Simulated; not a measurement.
# K2SeBr6S, a composed functional: a self-consistent calculation at fixed positions

Program: an electronic-structure code (development build), plane waves with its own PAW datasets. The cell is a crystal's, with a point defect. It was generated, and needn't be a real material.

## Input

Lengths are in Å, energies in eV and positions fractional. Keys for the starting density, mixing and convergence are left out.

```yaml
crystal:
  lattice:
    - [-0.033795, 5.265564, 5.462309]
    - [5.269138, 0.044748, 5.383766]
    - [5.302614, 5.220497, 0.011272]
  atoms:
    - { symbol: K, position: [0.234005, 0.259942, 0.238148] }
    - { symbol: K, position: [0.734591, 0.763709, 0.754852] }
    - { symbol: Se, position: [0.982751, 0.999369, 0.974272] }
    - { symbol: Br, position: [0.78083, 0.22628, 0.287112] }
    - { symbol: Br, position: [0.245791, 0.747751, 0.239188] }
    - { symbol: Br, position: [0.256474, 0.760597, 0.720549] }
    - { symbol: Br, position: [0.770784, 0.235713, 0.774217] }
    - { symbol: Br, position: [0.262386, 0.245327, 0.73794] }
    - { symbol: Br, position: [0.713488, 0.775302, 0.278019] }
    - { symbol: S, position: [0.410517, 0.527487, 0.611581] }
kpoints:
  mp_grid: { grid: [3, 3, 3], shift: [0.5, 0.0, 0.0] }
magnetization:
  spin_polarized: false
scf:
  occupations: { method: fermi_dirac }
  lower_state_search: "off"
hamiltonian:
  pseudopotentials: { kind: paw }
  xc: { exchange: r2scan, correlation: pbe }
basis:
  ecutwfc: 500
```

## Result

- Free energy: -26226.9230 eV per cell, -2622.6923 eV per atom (its zero depends on the PAW datasets)
- Energy extrapolated to zero smearing: -26226.8631 eV per cell
- Valence electrons: 82
- k-points at the start of the run: 14
- Spin: not polarised

Electrons near each atom are the smooth valence density's integral over a sphere (radii in Å: K 1.40, Se 1.40, Br 1.40, S 1.32). The spheres may overlap, only waves up to 11 Å⁻¹ are summed, and the values aren't ionic charges.

| Atom | Electrons |
|---|---|
| K 1 | 7.78 |
| K 2 | 7.78 |
| Se 3 | 15.06 |
| Br 4 | 6.04 |
| Br 5 | 6.09 |
| Br 6 | 6.66 |
| Br 7 | 6.30 |
| Br 8 | 6.06 |
| Br 9 | 6.05 |
| S 10 | 5.71 |

Long-wave Fourier components of the smooth valence density, as its integral over the cell times exp(-iG·r), in electrons:

| h k l | d, Å | Re | Im |
|---|---|---|---|
| 1 0 0 | 6.193 | 10.1 | -1.19 |
| 1 1 1 | 6.142 | 8.56 | 4.98 |
| 0 0 1 | 6.124 | 8.56 | 4.94 |
| 0 1 0 | 6.074 | 12.4 | 0.85 |
| 1 1 0 | 5.417 | 14.4 | 1.97 |
| 0 1 1 | 5.303 | 12.9 | -1.67 |
| 1 0 1 | 5.220 | 13.9 | 1.05 |
| 1 0 -1 | 3.813 | 17.5 | 3.19 |
| 2 1 1 | 3.791 | 18.1 | 5.81 |
| 1 2 1 | 3.765 | 18.7 | 2.81 |
| 0 1 -1 | 3.727 | 18.3 | -1.45 |
| 1 1 2 | 3.720 | 17.3 | 3.93 |
| 1 -1 0 | 3.720 | 18.3 | 8.71 |
| 2 1 0 | 3.276 | 11.7 | 0.03 |

This state isn't known to be the ground state.
